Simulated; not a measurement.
# MgSe, PBE: a self-consistent calculation at fixed positions

Program: an electronic-structure code (development build), plane waves with its own PAW datasets. The cell is strained, with displaced atoms. It was generated, and needn't be a real material.

## Input

Lengths are in Å, energies in eV and positions fractional. Keys for the starting density, mixing and convergence are left out.

```yaml
crystal:
  lattice:
    - [0.037598, 2.782755, 2.801707]
    - [2.867852, 0.035552, 2.803753]
    - [2.876006, 2.792956, 0.027397]
  atoms:
    - { symbol: Mg, position: [0.974552, 0.043403, 0.992214] }
    - { symbol: Se, position: [0.493089, 0.496998, 0.527728] }
kpoints:
  mp_grid: { grid: [6, 6, 6], shift: [0.5, 0.0, 0.0] }
magnetization:
  spin_polarized: false
scf:
  occupations: { method: methfessel_paxton, width: 0.0281 }
  lower_state_search: "off"
hamiltonian:
  pseudopotentials: { kind: paw }
  xc: pbe
basis:
  ecutwfc: 420
```

## Result

- Free energy: -7395.3088 eV per cell, -3697.6544 eV per atom (its zero depends on the PAW datasets)
- Energy extrapolated to zero smearing: -7395.3088 eV per cell
- Valence electrons: 26
- k-points at the start of the run: 108
- Spin: not polarised

Electrons near each atom are the smooth valence density's integral over a sphere (radii in Å: Mg 1.40, Se 1.40). The spheres may overlap, only waves up to 11 Å⁻¹ are summed, and the values aren't ionic charges.

| Atom | Electrons |
|---|---|
| Mg 1 | 8.78 |
| Se 2 | 15.08 |

Long-wave Fourier components of the smooth valence density, as its integral over the cell times exp(-iG·r), in electrons:

| h k l | d, Å | Re | Im |
|---|---|---|---|
| 1 1 1 | 3.276 | -4.22 | 0.83 |
| 0 0 1 | 3.233 | -4.05 | 2.37 |
| 0 1 0 | 3.221 | -4.47 | -2.21 |
| 1 0 0 | 3.218 | -4.28 | 0.67 |
| 0 1 1 | 2.853 | 17.1 | -3.16 |
| 1 1 0 | 2.789 | 17.1 | -0.13 |
| 1 0 1 | 2.770 | 16.9 | 0.08 |
| 1 2 1 | 2.005 | 13.2 | -2.63 |
| 1 1 2 | 2.003 | 13.2 | -2.27 |
| 1 0 -1 | 1.984 | 13.2 | 2.29 |
| 2 1 1 | 1.974 | 13.3 | 0.03 |
| 1 -1 0 | 1.971 | 12.8 | 2.59 |
| 0 1 -1 | 1.956 | 12.8 | -0.36 |
| 1 2 2 | 1.726 | -1.36 | 0.27 |

This state isn't known to be the ground state.
